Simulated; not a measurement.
# F6KYCs2, r2SCAN0: a self-consistent calculation at fixed positions

Program: an electronic-structure code (development build), plane waves with its own PAW datasets. The cell is strained, with displaced atoms. It was generated, and needn't be a real material.

## Input

Lengths are in Å, energies in eV and positions fractional. Keys for the starting density, mixing and convergence are left out.

```yaml
crystal:
  lattice:
    - [0.000954, 4.708518, 4.69768]
    - [4.705235, -0.000193, 4.698826]
    - [4.700709, 4.705139, 0.004333]
  atoms:
    - { symbol: F, position: [0.785996, 0.230831, 0.208615] }
    - { symbol: F, position: [0.238566, 0.757558, 0.241836] }
    - { symbol: F, position: [0.233451, 0.77425, 0.770072] }
    - { symbol: F, position: [0.780717, 0.223308, 0.774654] }
    - { symbol: F, position: [0.249603, 0.207646, 0.777874] }
    - { symbol: F, position: [0.783135, 0.762946, 0.228455] }
    - { symbol: K, position: [0.504528, 0.501438, 0.512874] }
    - { symbol: "Y", position: [0.003787, 0.988607, 0.010333] }
    - { symbol: Cs, position: [0.239791, 0.269221, 0.240849] }
    - { symbol: Cs, position: [0.753413, 0.746341, 0.747185] }
kpoints:
  mp_grid: { grid: [2, 2, 2], shift: [0, 0, 0] }
magnetization:
  spin_polarized: false
scf:
  occupations: { method: cold, width: 0.0169 }
hamiltonian:
  pseudopotentials: { kind: paw }
  xc: r2scan0
basis:
  ecutwfc: 500
```

## Result

The hybrid ran on the mesh above. Its free energy and density were then corrected to a 4×4×4 mesh, by adding the change that an r2SCAN run showed between the two meshes.

- Free energy: -21648.6274 eV per cell, -2164.8627 eV per atom (its zero depends on the PAW datasets)
- Valence electrons: 80
- k-points at the start of the run: 8
- Spin: not polarised

Electrons near each atom are the smooth valence density's integral over a sphere (radii in Å: F 0.96, K 1.40, Y 1.40, Cs 1.40). The spheres may overlap, only waves up to 11 Å⁻¹ are summed, and the values aren't ionic charges.

| Atom | Electrons |
|---|---|
| F 1 | 6.78 |
| F 2 | 6.76 |
| F 3 | 6.78 |
| F 4 | 6.77 |
| F 5 | 6.76 |
| F 6 | 6.78 |
| K 7 | 7.89 |
| Y 8 | 9.14 |
| Cs 9 | 6.67 |
| Cs 10 | 6.67 |

Long-wave Fourier components of the smooth valence density, as its integral over the cell times exp(-iG·r), in electrons:

| h k l | d, Å | Re | Im |
|---|---|---|---|
| 0 1 0 | 5.431 | 5.58 | 0.94 |
| 1 1 1 | 5.431 | 6.63 | 0.53 |
| 1 0 0 | 5.430 | 6.80 | -0.40 |
| 0 0 1 | 5.425 | 7.18 | 0.15 |
| 1 0 1 | 4.707 | 16.7 | -2.15 |
| 0 1 1 | 4.702 | 17.2 | 0.00 |
| 1 1 0 | 4.696 | 16.9 | -0.48 |
| 1 -1 0 | 3.328 | 7.45 | -0.57 |
| 2 1 1 | 3.326 | 7.59 | 1.15 |
| 1 1 2 | 3.325 | 7.80 | -1.26 |
| 1 2 1 | 3.325 | 7.80 | -0.98 |
| 0 1 -1 | 3.323 | 7.65 | -2.95 |
| 1 0 -1 | 3.321 | 8.06 | 2.66 |
| 2 0 1 | 2.838 | -2.18 | 0.51 |

This state isn't known to be the ground state.
